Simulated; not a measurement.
# Tb2Cd6, PBE +U: a self-consistent calculation at fixed positions

Program: an electronic-structure code (development build), plane waves with its own PAW datasets. The cell matches entry 1524115 of the Crystallography Open Database, at 1.000 times its volume per atom.

## Input

Lengths are in Å, energies in eV and positions fractional. Keys for the starting density, mixing and convergence are left out.

```yaml
crystal:
  lattice:
    - [6.5860901, 0.0, 0.0]
    - [-3.29304505, 5.70372405, 0.0]
    - [0.0, 0.0, 4.9258153]
  atoms:
    - { symbol: Tb, position: [0.3333, 0.6667, 0.25], spin: 6.0 }
    - { symbol: Tb, position: [0.6666, 0.3333, 0.75], spin: -6.0 }
    - { symbol: Cd, position: [0.833, 0.666, 0.25] }
    - { symbol: Cd, position: [0.167, 0.833, 0.75] }
    - { symbol: Cd, position: [0.334, 0.167, 0.25] }
    - { symbol: Cd, position: [0.167, 0.334, 0.75] }
    - { symbol: Cd, position: [0.833, 0.167, 0.25] }
    - { symbol: Cd, position: [0.666, 0.833, 0.75] }
kpoints:
  mp_grid: { grid: [3, 3, 4], shift: [0.0, 0.0, 0.5] }
magnetization:
  spin_polarized: true
scf:
  occupations: { method: fermi_dirac, width: 0.023 }
hamiltonian:
  pseudopotentials: { kind: paw }
  xc: pbe
  hubbard:
    projectors: all-electron-ortho-atomic
    sites: [{ species: Tb, l: f, u_eff: 7.08 }]
basis:
  ecutwfc: 420
```

## Result

- Free energy: -69415.6905 eV per cell, -8676.9613 eV per atom (its zero depends on the PAW datasets)
- Energy extrapolated to zero smearing: -69415.6855 eV per cell
- Valence electrons: 158
- k-points at the start of the run: 10
- Spin: collinear
- Total spin moment of the cell: about 0.0 μB

Electrons near each atom are the smooth valence density's integral over a sphere (radii in Å: Tb 1.40, Cd 1.40). The spheres may overlap, only waves up to 11 Å⁻¹ are summed, and the values aren't ionic charges. The spin moments are the program's own, from other spheres that don't overlap.

| Atom | Electrons | Spin moment, μB |
|---|---|---|
| Tb 1 | 16.70 | 6.17 |
| Tb 2 | 16.70 | -6.18 |
| Cd 3 | 18.79 | 0.00 |
| Cd 4 | 18.79 | 0.00 |
| Cd 5 | 18.79 | 0.00 |
| Cd 6 | 18.79 | 0.00 |
| Cd 7 | 18.79 | 0.00 |
| Cd 8 | 18.79 | 0.00 |

Long-wave Fourier components of the smooth valence density, as its integral over the cell times exp(-iG·r), in electrons:

| h k l | d, Å | Re | Im |
|---|---|---|---|
| 0 1 0 | 5.704 | 1.36 | 0.00 |
| 1 0 0 | 5.704 | 1.35 | -0.01 |
| 1 -1 0 | 5.704 | 1.35 | -0.01 |
| 0 1 1 | 3.728 | -3.60 | 0.00 |
| 0 1 -1 | 3.728 | 3.60 | 0.00 |
| 1 0 1 | 3.728 | 3.60 | -0.01 |
| 1 0 -1 | 3.728 | -3.60 | 0.01 |
| 1 -1 1 | 3.728 | -3.60 | 0.01 |
| 1 -1 -1 | 3.728 | 3.60 | -0.01 |
| 1 1 0 | 3.293 | -4.21 | 0.01 |
| 1 -2 0 | 3.293 | -4.21 | 0.01 |
| 2 -1 0 | 3.293 | -4.20 | 0.02 |
| 0 2 0 | 2.852 | -49.8 | 0.00 |
| 2 0 0 | 2.852 | -49.8 | -0.01 |

This state isn't known to be the ground state. An open f shell has many self-consistent states, and a run often ends in a higher one.
